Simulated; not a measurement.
# Ca2Au4C8, PBEsol: a self-consistent calculation at fixed positions

Program: an electronic-structure code (development build), plane waves with its own PAW datasets. The cell is a known structure type with other elements put in, then strained and with its atoms displaced. It was generated, and needn't be a real material.

## Input

Lengths are in Å, energies in eV and positions fractional. Keys for the starting density, mixing and convergence are left out.

```yaml
crystal:
  lattice:
    - [0.012856, 6.036213, 0.020375]
    - [6.028153, 0.012856, 0.009834]
    - [3.012256, 3.007444, -5.074806]
  atoms:
    - { symbol: Ca, position: [0.372878, 0.069623, 0.765469] }
    - { symbol: Ca, position: [0.577313, 0.815818, 0.325673] }
    - { symbol: Au, position: [0.544197, 0.519765, 0.978629] }
    - { symbol: Au, position: [0.980083, 0.502527, 0.463182] }
    - { symbol: Au, position: [0.001871, 0.529285, 0.994459] }
    - { symbol: Au, position: [0.003592, 0.997595, 0.503642] }
    - { symbol: C, position: [0.339144, 0.455877, 0.381145] }
    - { symbol: C, position: [0.011161, 0.274871, 0.867862] }
    - { symbol: C, position: [0.735358, 0.153694, 0.377366] }
    - { symbol: C, position: [0.658012, 0.876851, 0.823456] }
    - { symbol: C, position: [0.638971, 0.528579, 0.680317] }
    - { symbol: C, position: [0.016818, 0.724758, 0.158381] }
    - { symbol: C, position: [0.267945, 0.847987, 0.598561] }
    - { symbol: C, position: [0.364842, 0.11458, 0.154915] }
kpoints:
  mp_grid: { grid: [4, 4, 4], shift: [0.0, 0.5, 0.0] }
magnetization:
  spin_polarized: false
scf:
  occupations: { method: fermi_dirac }
  lower_state_search: "off"
hamiltonian:
  pseudopotentials: { kind: paw }
  xc: pbesol
basis:
  ecutwfc: 420
```

## Result

- Free energy: -57556.7557 eV per cell, -4111.1968 eV per atom (its zero depends on the PAW datasets)
- Energy extrapolated to zero smearing: -57556.5935 eV per cell
- Valence electrons: 128
- k-points at the start of the run: 32
- Spin: not polarised

Electrons near each atom are the smooth valence density's integral over a sphere (radii in Å: Ca 1.40, Au 1.40, C 1.06). The spheres may overlap, only waves up to 11 Å⁻¹ are summed, and the values aren't ionic charges.

| Atom | Electrons |
|---|---|
| Ca 1 | 8.96 |
| Ca 2 | 9.05 |
| Au 3 | 18.72 |
| Au 4 | 18.64 |
| Au 5 | 18.29 |
| Au 6 | 18.33 |
| C 7 | 3.50 |
| C 8 | 3.32 |
| C 9 | 3.39 |
| C 10 | 3.83 |
| C 11 | 4.02 |
| C 12 | 4.10 |
| C 13 | 3.67 |
| C 14 | 3.41 |

Long-wave Fourier components of the smooth valence density, as its integral over the cell times exp(-iG·r), in electrons:

| h k l | d, Å | Re | Im |
|---|---|---|---|
| 1 0 0 | 5.207 | 17.6 | 3.18 |
| 0 1 0 | 5.194 | -19.6 | 9.11 |
| 0 1 1 | 5.179 | -23.5 | 5.05 |
| 1 0 1 | 5.177 | -18.7 | -3.78 |
| 0 0 1 | 5.090 | -4.10 | 0.52 |
| 1 1 1 | 4.274 | 1.59 | 2.86 |
| 1 -1 0 | 4.256 | -2.88 | -6.83 |
| 1 1 0 | 3.285 | -11.0 | -9.39 |
| 1 -1 -1 | 3.269 | -7.14 | -9.08 |
| 1 1 2 | 3.262 | 12.9 | -8.29 |
| 1 -1 1 | 3.261 | 6.89 | -2.09 |
| 2 0 1 | 3.018 | 1.67 | -10.7 |
| 0 2 1 | 3.014 | 0.22 | -2.90 |
| 1 0 -1 | 2.966 | -19.8 | 4.42 |

This state isn't known to be the ground state.
